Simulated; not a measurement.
# ZrBO4Si, r2SCAN: a self-consistent calculation at fixed positions

Program: an electronic-structure code (development build), plane waves with its own PAW datasets. The cell is a known structure type with other elements put in, at an estimated volume. It was generated, and needn't be a real material.

## Input

Lengths are in Å, energies in eV and positions fractional. Keys for the starting density, mixing and convergence are left out.

```yaml
crystal:
  lattice:
    - [0.0, 4.557093, 0.0]
    - [4.557093, 0.0, 0.0]
    - [2.278546, 2.278546, -3.526877]
  atoms:
    - { symbol: Zr, position: [0.5, 0.5, 0.0] }
    - { symbol: B, position: [0.75, 0.25, 0.5] }
    - { symbol: O, position: [0.283, 0.3984, 0.743] }
    - { symbol: O, position: [0.6016, 0.026, 0.257] }
    - { symbol: O, position: [0.974, 0.8586, 0.743] }
    - { symbol: O, position: [0.1414, 0.717, 0.257] }
    - { symbol: Si, position: [0.0, 0.0, 0.0] }
kpoints:
  mp_grid: { grid: [5, 5, 5], shift: [0.0, 0.0, 0.5] }
magnetization:
  spin_polarized: false
scf:
  occupations: { method: fermi_dirac }
  lower_state_search: "off"
hamiltonian:
  pseudopotentials: { kind: paw }
  xc: r2scan
basis:
  ecutwfc: 500
```

## Result

- Free energy: -7264.5880 eV per cell, -1037.7983 eV per atom (its zero depends on the PAW datasets)
- Energy extrapolated to zero smearing: -7264.5328 eV per cell
- Valence electrons: 43
- k-points at the start of the run: 21
- Spin: not polarised

Electrons near each atom are the smooth valence density's integral over a sphere (radii in Å: Zr 1.40, B 1.15, O 0.95, Si 1.40). The spheres may overlap, only waves up to 11 Å⁻¹ are summed, and the values aren't ionic charges.

| Atom | Electrons |
|---|---|
| Zr 1 | 10.09 |
| B 2 | 2.28 |
| O 3 | 5.82 |
| O 4 | 5.82 |
| O 5 | 5.82 |
| O 6 | 5.82 |
| Si 7 | 6.45 |

Long-wave Fourier components of the smooth valence density, as its integral over the cell times exp(-iG·r), in electrons:

| h k l | d, Å | Re | Im |
|---|---|---|---|
| 0 1 1 | 3.828 | -2.63 | -3.32 |
| 1 0 1 | 3.828 | -2.63 | 3.32 |
| 0 1 0 | 3.828 | -2.63 | 3.32 |
| 1 0 0 | 3.828 | -2.63 | -3.32 |
| 0 0 1 | 3.527 | 5.89 | 0.00 |
| 1 1 1 | 3.222 | 4.46 | 0.00 |
| 1 -1 0 | 3.222 | 4.46 | 0.00 |
| 1 1 0 | 2.379 | 5.51 | 12.4 |
| 1 1 2 | 2.379 | 5.51 | -12.4 |
| 1 -1 1 | 2.379 | 5.51 | 12.4 |
| 1 -1 -1 | 2.379 | 5.51 | -12.4 |
| 0 2 1 | 2.279 | -4.59 | 0.00 |
| 2 0 1 | 2.279 | -4.59 | 0.00 |
| 0 1 2 | 2.090 | -5.51 | -3.35 |

This state isn't known to be the ground state.
